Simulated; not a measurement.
# Lu2O6B2, a composed functional: a self-consistent calculation at fixed positions

Program: an electronic-structure code (development build), plane waves with its own PAW datasets. The cell is strained, with displaced atoms. It was generated, and needn't be a real material.

## Input

Lengths are in Å, energies in eV and positions fractional. Keys for the starting density, mixing and convergence are left out.

```yaml
crystal:
  lattice:
    - [2.438394, 4.268406, -0.130787]
    - [-2.340941, 4.212141, -0.1821]
    - [-2.317011, 1.186683, 5.093419]
  atoms:
    - { symbol: Lu, position: [0.975925, 0.037705, 0.973382] }
    - { symbol: Lu, position: [0.509031, 0.006221, 0.501485] }
    - { symbol: O, position: [0.995433, 0.75246, 0.774999] }
    - { symbol: O, position: [0.236497, 0.273025, 0.723672] }
    - { symbol: O, position: [0.527056, 0.509108, 0.760344] }
    - { symbol: O, position: [0.027366, 0.219789, 0.254358] }
    - { symbol: O, position: [0.784507, 0.748151, 0.253605] }
    - { symbol: O, position: [0.46692, 0.498092, 0.235977] }
    - { symbol: B, position: [0.270816, 0.502602, 0.732127] }
    - { symbol: B, position: [0.760624, 0.480405, 0.238574] }
kpoints:
  mp_grid: { grid: [5, 5, 4], shift: [0.5, 0.5, 0.0] }
magnetization:
  spin_polarized: false
scf:
  occupations: { method: methfessel_paxton, width: 0.0386 }
  lower_state_search: "off"
hamiltonian:
  pseudopotentials: { kind: paw }
  xc: { exchange: b88, correlation: vwn5 }
basis:
  ecutwfc: 420
```

## Result

- Free energy: -33495.4522 eV per cell, -3349.5452 eV per atom (its zero depends on the PAW datasets)
- Energy extrapolated to zero smearing: -33495.4522 eV per cell
- Valence electrons: 92
- k-points at the start of the run: 51
- Spin: not polarised

Electrons near each atom are the smooth valence density's integral over a sphere (radii in Å: Lu 1.40, O 0.95, B 1.15). The spheres may overlap, only waves up to 11 Å⁻¹ are summed, and the values aren't ionic charges.

| Atom | Electrons |
|---|---|
| Lu 1 | 23.28 |
| Lu 2 | 23.10 |
| O 3 | 6.04 |
| O 4 | 6.14 |
| O 5 | 6.10 |
| O 6 | 6.15 |
| O 7 | 5.95 |
| O 8 | 5.93 |
| B 9 | 6.65 |
| B 10 | 5.99 |

Long-wave Fourier components of the smooth valence density, as the integral over the cell of the density times exp(-iG·r), in electrons:

| h k l | d, Å | Re | Im |
|---|---|---|---|
| 0 0 1 | 5.159 | 0.18 | 3.54 |
| 1 1 0 | 4.161 | 0.24 | 1.62 |
| 1 0 0 | 4.040 | 1.42 | 3.07 |
| 0 1 1 | 3.924 | -1.17 | -0.30 |
| 0 1 0 | 3.723 | 24.7 | -5.01 |
| 1 0 -1 | 3.722 | 27.9 | 0.79 |
| 1 1 1 | 3.599 | 29.2 | 0.13 |
| 1 1 -1 | 2.969 | 43.9 | -5.10 |
| 1 0 1 | 2.823 | 40.5 | 4.08 |
| 0 1 2 | 2.743 | 40.1 | 1.26 |
| 0 0 2 | 2.580 | 4.30 | 4.66 |
| 0 1 -1 | 2.544 | -1.35 | -3.06 |
| 1 0 -2 | 2.514 | 0.45 | -3.23 |
| 2 1 0 | 2.455 | 22.0 | -1.25 |

This state isn't known to be the ground state.
